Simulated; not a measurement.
# F8C2Pr3Mg3Pt3, PBE: a self-consistent calculation at fixed positions

Program: an electronic-structure code (development build), plane waves with its own PAW datasets. The cell is a stack of two films. It was generated, and needn't be a real material.

## Input

Lengths are in Å, energies in eV and positions fractional. Keys for the starting density, mixing and convergence are left out.

```yaml
crystal:
  lattice:
    - [7.943799, -0.067658, 0.075856]
    - [-0.250019, -4.452601, 0.11687]
    - [0.106329, -0.287227, 10.707146]
  atoms:
    - { symbol: F, position: [0.081652, 0.353078, 0.040572] }
    - { symbol: F, position: [0.473185, 0.913288, 0.336435] }
    - { symbol: F, position: [0.978615, 0.413368, 0.335402] }
    - { symbol: F, position: [0.586493, 0.858987, 0.036295] }
    - { symbol: C, position: [0.733598, 0.761087, 0.062823] }
    - { symbol: C, position: [0.32391, 0.002379, 0.306034] }
    - { symbol: F, position: [0.809146, 0.900501, 0.16611] }
    - { symbol: F, position: [0.712118, 0.488247, 0.096242] }
    - { symbol: F, position: [0.247736, 0.875924, 0.202779] }
    - { symbol: F, position: [0.345078, 0.290055, 0.28082] }
    - { symbol: Pr, position: [0.816238, 0.720635, 0.467042] }
    - { symbol: Pr, position: [0.443982, 0.716574, 0.70711] }
    - { symbol: Pr, position: [0.934078, 0.719387, 0.802927] }
    - { symbol: Mg, position: [0.46885, 0.219722, 0.464595] }
    - { symbol: Mg, position: [0.612912, 0.21612, 0.897079] }
    - { symbol: Mg, position: [0.116006, 0.215466, 0.601071] }
    - { symbol: Pt, position: [0.238084, 0.715548, 0.463447] }
    - { symbol: Pt, position: [0.737908, 0.222793, 0.65539] }
    - { symbol: Pt, position: [0.237068, 0.22245, 0.850495] }
kpoints:
  mp_grid: { grid: [3, 4, 2], shift: [0.0, 0.5, 0.0] }
magnetization:
  spin_polarized: false
scf:
  occupations: { method: fermi_dirac }
  lower_state_search: "off"
hamiltonian:
  pseudopotentials: { kind: paw }
  xc: pbe
basis:
  ecutwfc: 420
```

## Result

- Free energy: -71107.7641 eV per cell, -3742.5139 eV per atom (its zero depends on the PAW datasets)
- Energy extrapolated to zero smearing: -71106.9871 eV per cell
- Valence electrons: 187
- k-points at the start of the run: 12
- Spin: not polarised

Electrons near each atom are the smooth valence density's integral over a sphere (radii in Å: F 0.96, C 1.06, Pr 1.40, Mg 1.40, Pt 1.40). The spheres may overlap, only waves up to 11 Å⁻¹ are summed, and the values aren't ionic charges.

| Atom | Electrons |
|---|---|
| F 1 | 6.55 |
| F 2 | 6.97 |
| F 3 | 6.60 |
| F 4 | 6.95 |
| C 5 | 5.79 |
| C 6 | 5.70 |
| F 7 | 6.77 |
| F 8 | 6.97 |
| F 9 | 6.77 |
| F 10 | 6.92 |
| Pr 11 | 10.33 |
| Pr 12 | 10.36 |
| Pr 13 | 10.29 |
| Mg 14 | 9.19 |
| Mg 15 | 8.91 |
| Mg 16 | 8.95 |
| Pt 17 | 16.98 |
| Pt 18 | 16.92 |
| Pt 19 | 16.75 |

Long-wave Fourier components of the smooth valence density, as its integral over the cell times exp(-iG·r), in electrons:

| h k l | d, Å | Re | Im |
|---|---|---|---|
| 0 0 1 | 10.694 | -18.4 | 10.9 |
| 1 0 0 | 7.934 | -7.75 | -7.08 |
| 1 0 1 | 6.441 | -6.65 | 16.7 |
| 1 0 -1 | 6.305 | 8.28 | 9.75 |
| 0 0 2 | 5.347 | 2.06 | 7.33 |
| 1 0 2 | 4.480 | 29.3 | -0.53 |
| 0 1 0 | 4.450 | 6.60 | -9.48 |
| 1 0 -2 | 4.389 | -29.3 | 10.4 |
| 0 1 1 | 4.188 | 22.8 | -9.07 |
| 0 1 -1 | 4.033 | -20.0 | -4.06 |
| 2 0 0 | 3.967 | -29.3 | -0.98 |
| 1 -1 0 | 3.964 | -10.0 | -4.48 |
| 1 1 0 | 3.803 | -21.4 | -1.67 |
| 1 -1 -1 | 3.762 | 24.2 | -2.45 |

This state isn't known to be the ground state.
